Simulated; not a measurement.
# I2K2W2, r2SCAN: a self-consistent calculation at fixed positions

Program: an electronic-structure code (development build), plane waves with its own PAW datasets. The cell is a known structure type with other elements put in, at an estimated volume. It was generated, and needn't be a real material.

## Input

Lengths are in Å, energies in eV and positions fractional. Keys for the starting density, mixing and convergence are left out.

```yaml
crystal:
  lattice:
    - [4.83841046, 0.0, 0.0]
    - [0.0, 4.83841046, 0.0]
    - [0.0, 0.0, 7.95321302]
  atoms:
    - { symbol: I, position: [0.25, 0.25, 0.6578] }
    - { symbol: I, position: [0.75, 0.75, 0.3422] }
    - { symbol: K, position: [0.25, 0.25, 0.1767] }
    - { symbol: K, position: [0.75, 0.75, 0.8233] }
    - { symbol: W, position: [0.75, 0.25, 0.0] }
    - { symbol: W, position: [0.25, 0.75, 0.0] }
kpoints:
  mp_grid: { grid: [4, 4, 3], shift: [0.0, 0.0, 0.5] }
magnetization:
  spin_polarized: false
scf:
  occupations: { method: gaussian, width: 0.02 }
  lower_state_search: "off"
hamiltonian:
  pseudopotentials: { kind: paw }
  xc: r2scan
basis:
  ecutwfc: 500
```

## Result

- Free energy: -38921.3550 eV per cell, -6486.8925 eV per atom (its zero depends on the PAW datasets)
- Energy extrapolated to zero smearing: -38921.3521 eV per cell
- Valence electrons: 80
- k-points at the start of the run: 12
- Spin: not polarised

Electrons near each atom are the smooth valence density's integral over a sphere (radii in Å: I 1.40, K 1.40, W 1.40). The spheres may overlap, only waves up to 11 Å⁻¹ are summed, and the values aren't ionic charges.

| Atom | Electrons |
|---|---|
| I 1 | 15.00 |
| I 2 | 15.00 |
| K 3 | 8.13 |
| K 4 | 8.13 |
| W 5 | 12.09 |
| W 6 | 12.09 |

Long-wave Fourier components of the smooth valence density, as its integral over the cell times exp(-iG·r), in electrons:

| h k l | d, Å | Re | Im |
|---|---|---|---|
| 0 0 1 | 7.953 | 15.3 | 0.00 |
| 0 1 1 | 4.134 | 9.88 | 0.00 |
| 0 1 -1 | 4.134 | -9.88 | 0.00 |
| 1 0 1 | 4.134 | 9.88 | 0.00 |
| 1 0 -1 | 4.134 | -9.88 | 0.00 |
| 0 0 2 | 3.977 | 1.72 | 0.00 |
| 1 1 0 | 3.421 | -16.9 | 0.00 |
| 1 -1 0 | 3.421 | 16.9 | 0.00 |
| 1 1 1 | 3.143 | 22.1 | 0.00 |
| 1 1 -1 | 3.143 | 22.1 | 0.00 |
| 1 -1 1 | 3.143 | -22.1 | 0.00 |
| 1 -1 -1 | 3.143 | -22.1 | 0.00 |
| 0 1 2 | 3.072 | -27.0 | 0.00 |
| 0 1 -2 | 3.072 | 27.0 | 0.00 |

This state isn't known to be the ground state.
